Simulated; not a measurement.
# Tm4In2, r2SCAN: a self-consistent calculation at fixed positions

Program: an electronic-structure code (development build), plane waves with its own PAW datasets. The cell is a known structure type with other elements put in, at an estimated volume. It was generated, and needn't be a real material.

## Input

Lengths are in Å, energies in eV and positions fractional. Keys for the starting density, mixing and convergence are left out.

```yaml
crystal:
  lattice:
    - [2.606907, 4.515293, 0.0]
    - [-2.606907, 4.515293, 0.0]
    - [0.0, 0.0, 6.506274]
  atoms:
    - { symbol: Tm, position: [0.3333, 0.3334, 0.75] }
    - { symbol: Tm, position: [0.6666, 0.6667, 0.25] }
    - { symbol: In, position: [0.3333, 0.3334, 0.25] }
    - { symbol: In, position: [0.6666, 0.6667, 0.75] }
    - { symbol: Tm, position: [0.0, 0.0, 0.0] }
    - { symbol: Tm, position: [0.0, 0.0, 0.5] }
kpoints:
  mp_grid: { grid: [4, 4, 3], shift: [0.0, 0.0, 0.5] }
magnetization:
  spin_polarized: false
scf:
  occupations: { method: cold, width: 0.2184 }
hamiltonian:
  pseudopotentials: { kind: paw }
  xc: r2scan
basis:
  ecutwfc: 500
```

## Result

- Free energy: -62913.4431 eV per cell, -10485.5739 eV per atom (its zero depends on the PAW datasets)
- Energy extrapolated to zero smearing: -62913.4734 eV per cell
- Valence electrons: 118
- k-points at the start of the run: 26 (the crystal's symmetry wasn't imposed)
- Spin: not polarised

Electrons near each atom are the smooth valence density's integral over a sphere (radii in Å: Tm 1.40, In 1.40). The spheres may overlap, only waves up to 11 Å⁻¹ are summed, and the values aren't ionic charges.

| Atom | Electrons |
|---|---|
| Tm 1 | 20.89 |
| Tm 2 | 20.89 |
| In 3 | 11.62 |
| In 4 | 11.62 |
| Tm 5 | 20.86 |
| Tm 6 | 20.86 |

Long-wave Fourier components of the smooth valence density, as its integral over the cell times exp(-iG·r), in electrons:

| h k l | d, Å | Re | Im |
|---|---|---|---|
| 0 1 0 | 4.515 | 8.85 | 0.01 |
| 1 0 0 | 4.515 | 8.85 | -0.01 |
| 1 1 0 | 4.515 | 8.87 | 0.00 |
| 0 1 1 | 3.709 | 14.8 | 0.00 |
| 0 1 -1 | 3.709 | -14.8 | 0.00 |
| 1 0 1 | 3.709 | 14.8 | 0.00 |
| 1 0 -1 | 3.709 | -14.8 | 0.00 |
| 1 1 1 | 3.709 | -14.8 | 0.00 |
| 1 1 -1 | 3.709 | 14.8 | 0.00 |
| 0 0 2 | 3.253 | -16.3 | 0.00 |
| 0 1 2 | 2.639 | 50.3 | -0.01 |
| 0 1 -2 | 2.639 | 50.3 | -0.01 |
| 1 0 2 | 2.639 | 50.3 | 0.01 |
| 1 0 -2 | 2.639 | 50.3 | 0.01 |

This state isn't known to be the ground state.
